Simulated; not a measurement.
# Yb2Li2S4, PBE: a self-consistent calculation at fixed positions

Program: an electronic-structure code (development build), plane waves with its own PAW datasets. The cell is a known structure type with other elements put in, at an estimated volume. It was generated, and needn't be a real material.

## Input

Lengths are in Å, energies in eV and positions fractional. Keys for the starting density, mixing and convergence are left out.

```yaml
crystal:
  lattice:
    - [1.90462025, 3.2989019, 0.0]
    - [-3.8092405, 4.39853553, 6.36957086]
    - [1.90462025, 1.09963363, 6.36957086]
  atoms:
    - { symbol: Yb, position: [0.25, 0.25, 0.25], spin: 1.0 }
    - { symbol: Yb, position: [0.75, 0.75, 0.75], spin: 1.0 }
    - { symbol: Li, position: [0.0, 0.0, 0.0] }
    - { symbol: Li, position: [0.5, 0.5, 0.5] }
    - { symbol: S, position: [0.1361, 0.6213, 0.1065] }
    - { symbol: S, position: [0.6361, 0.1213, 0.6065] }
    - { symbol: S, position: [0.3639, 0.8787, 0.3935] }
    - { symbol: S, position: [0.8639, 0.3787, 0.8935] }
kpoints:
  mp_grid: { grid: [5, 3, 4], shift: [0.5, 0.5, 0.5] }
magnetization:
  spin_polarized: true
scf:
  occupations: { method: cold, width: 0.1391 }
hamiltonian:
  pseudopotentials: { kind: paw }
  xc: pbe
basis:
  ecutwfc: 420
```

## Result

- Free energy: -31619.9690 eV per cell, -3952.4961 eV per atom (its zero depends on the PAW datasets)
- Energy extrapolated to zero smearing: -31620.0046 eV per cell
- Valence electrons: 78
- k-points at the start of the run: 30
- Spin: collinear
- Total spin moment of the cell: about 1.5 μB

Electrons near each atom are the smooth valence density's integral over a sphere (radii in Å: Yb 1.40, Li 1.40, S 1.32). The spheres may overlap, only waves up to 11 Å⁻¹ are summed, and the values aren't ionic charges. The spin moments are the program's own, from other spheres that don't overlap.

| Atom | Electrons | Spin moment, μB |
|---|---|---|
| Yb 1 | 22.16 | 0.53 |
| Yb 2 | 22.16 | 0.53 |
| Li 3 | 2.44 | 0.01 |
| Li 4 | 2.44 | 0.01 |
| S 5 | 5.42 | 0.08 |
| S 6 | 5.42 | 0.08 |
| S 7 | 5.42 | 0.08 |
| S 8 | 5.42 | 0.08 |

Long-wave Fourier components of the smooth valence density, as its integral over the cell times exp(-iG·r), in electrons:

| h k l | d, Å | Re | Im |
|---|---|---|---|
| 0 1 1 | 6.370 | -40.9 | 0.00 |
| 1 1 0 | 3.251 | -29.9 | 0.00 |
| 1 0 1 | 3.251 | -29.9 | 0.00 |
| 0 2 0 | 3.251 | -29.9 | 0.00 |
| 0 2 2 | 3.185 | 26.3 | 0.00 |
| 1 2 1 | 3.118 | 25.8 | 0.00 |
| 1 -1 0 | 3.118 | 25.8 | 0.00 |
| 0 1 -1 | 3.118 | 25.8 | 0.00 |
| 1 0 -1 | 2.715 | 42.8 | 0.00 |
| 1 1 2 | 2.715 | 42.8 | 0.00 |
| 0 3 1 | 2.715 | 42.8 | 0.00 |
| 1 3 2 | 2.497 | -23.9 | 0.00 |
| 1 -2 -1 | 2.497 | -23.9 | 0.00 |
| 0 0 2 | 2.497 | -23.9 | 0.00 |

This state isn't known to be the ground state.
